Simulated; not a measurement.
# F12Ga2PtCa, a composed functional: a self-consistent calculation at fixed positions

Program: an electronic-structure code (development build), plane waves with its own PAW datasets. The cell is a stack of two films. It was generated, and needn't be a real material.

## Input

Lengths are in Å, energies in eV and positions fractional. Keys for the starting density, mixing and convergence are left out.

```yaml
crystal:
  lattice:
    - [6.514975, 0.374045, -0.068599]
    - [1.599764, -4.322236, -0.141667]
    - [-0.086566, 0.226543, 8.704762]
  atoms:
    - { symbol: F, position: [0.020228, 0.239271, 0.125997] }
    - { symbol: F, position: [0.971014, 0.63701, 0.328497] }
    - { symbol: F, position: [0.031348, 0.728474, 0.039099] }
    - { symbol: F, position: [0.481773, 0.602798, 0.283865] }
    - { symbol: F, position: [0.521735, 0.194964, 0.077455] }
    - { symbol: F, position: [0.462632, 0.103163, 0.36823] }
    - { symbol: Ga, position: [0.249954, 0.421691, 0.206064] }
    - { symbol: Ga, position: [0.699827, 0.697129, 0.449484] }
    - { symbol: Pt, position: [0.169686, 0.61406, 0.644645] }
    - { symbol: F, position: [0.896273, 0.613756, 0.768444] }
    - { symbol: F, position: [0.982005, 0.005087, 0.600854] }
    - { symbol: F, position: [0.786312, 0.130588, 0.956176] }
    - { symbol: F, position: [0.439111, 0.614985, 0.528439] }
    - { symbol: F, position: [0.350475, 0.21582, 0.694513] }
    - { symbol: F, position: [0.285772, 0.715293, 0.818702] }
    - { symbol: Ca, position: [0.539761, 0.92368, 0.888119] }
kpoints:
  mp_grid: { grid: [3, 4, 2], shift: [0.5, 0.5, 0.5] }
magnetization:
  spin_polarized: false
scf:
  occupations: { method: fermi_dirac }
  lower_state_search: "off"
hamiltonian:
  pseudopotentials: { kind: paw }
  xc: { exchange: { pbe: 0.69, rpw86: 0.31 }, correlation: lyp }
basis:
  ecutwfc: 420
```

## Result

- Free energy: -31673.8141 eV per cell, -1979.6134 eV per atom (its zero depends on the PAW datasets)
- Energy extrapolated to zero smearing: -31673.6634 eV per cell
- Valence electrons: 138
- k-points at the start of the run: 12
- Spin: not polarised

Electrons near each atom are the smooth valence density's integral over a sphere (radii in Å: F 0.96, Ga 1.40, Pt 1.40, Ca 1.40). The spheres may overlap, only waves up to 11 Å⁻¹ are summed, and the values aren't ionic charges.

| Atom | Electrons |
|---|---|
| F 1 | 6.54 |
| F 2 | 6.64 |
| F 3 | 6.48 |
| F 4 | 6.68 |
| F 5 | 6.69 |
| F 6 | 6.62 |
| Ga 7 | 11.81 |
| Ga 8 | 11.69 |
| Pt 9 | 17.35 |
| F 10 | 6.59 |
| F 11 | 6.67 |
| F 12 | 6.54 |
| F 13 | 6.68 |
| F 14 | 6.72 |
| F 15 | 6.81 |
| Ca 16 | 8.68 |

Long-wave Fourier components of the smooth valence density, as its integral over the cell times exp(-iG·r), in electrons:

| h k l | d, Å | Re | Im |
|---|---|---|---|
| 0 0 1 | 8.693 | -7.56 | 2.43 |
| 1 0 0 | 6.240 | -2.10 | -17.3 |
| 1 0 -1 | 5.074 | -0.79 | -3.84 |
| 1 0 1 | 5.065 | 9.74 | 11.1 |
| 0 1 0 | 4.402 | -17.5 | 19.1 |
| 0 0 2 | 4.347 | -5.30 | -8.48 |
| 1 1 0 | 4.226 | -11.7 | 28.0 |
| 0 1 -1 | 4.018 | 28.3 | -29.1 |
| 1 1 -1 | 3.885 | 5.38 | -1.93 |
| 0 1 1 | 3.842 | 0.15 | -11.4 |
| 1 1 1 | 3.722 | -1.61 | 16.0 |
| 1 0 -2 | 3.570 | 21.0 | 46.0 |
| 1 0 2 | 3.563 | -28.5 | 3.56 |
| 1 -1 0 | 3.185 | -4.60 | 8.52 |

This state isn't known to be the ground state.
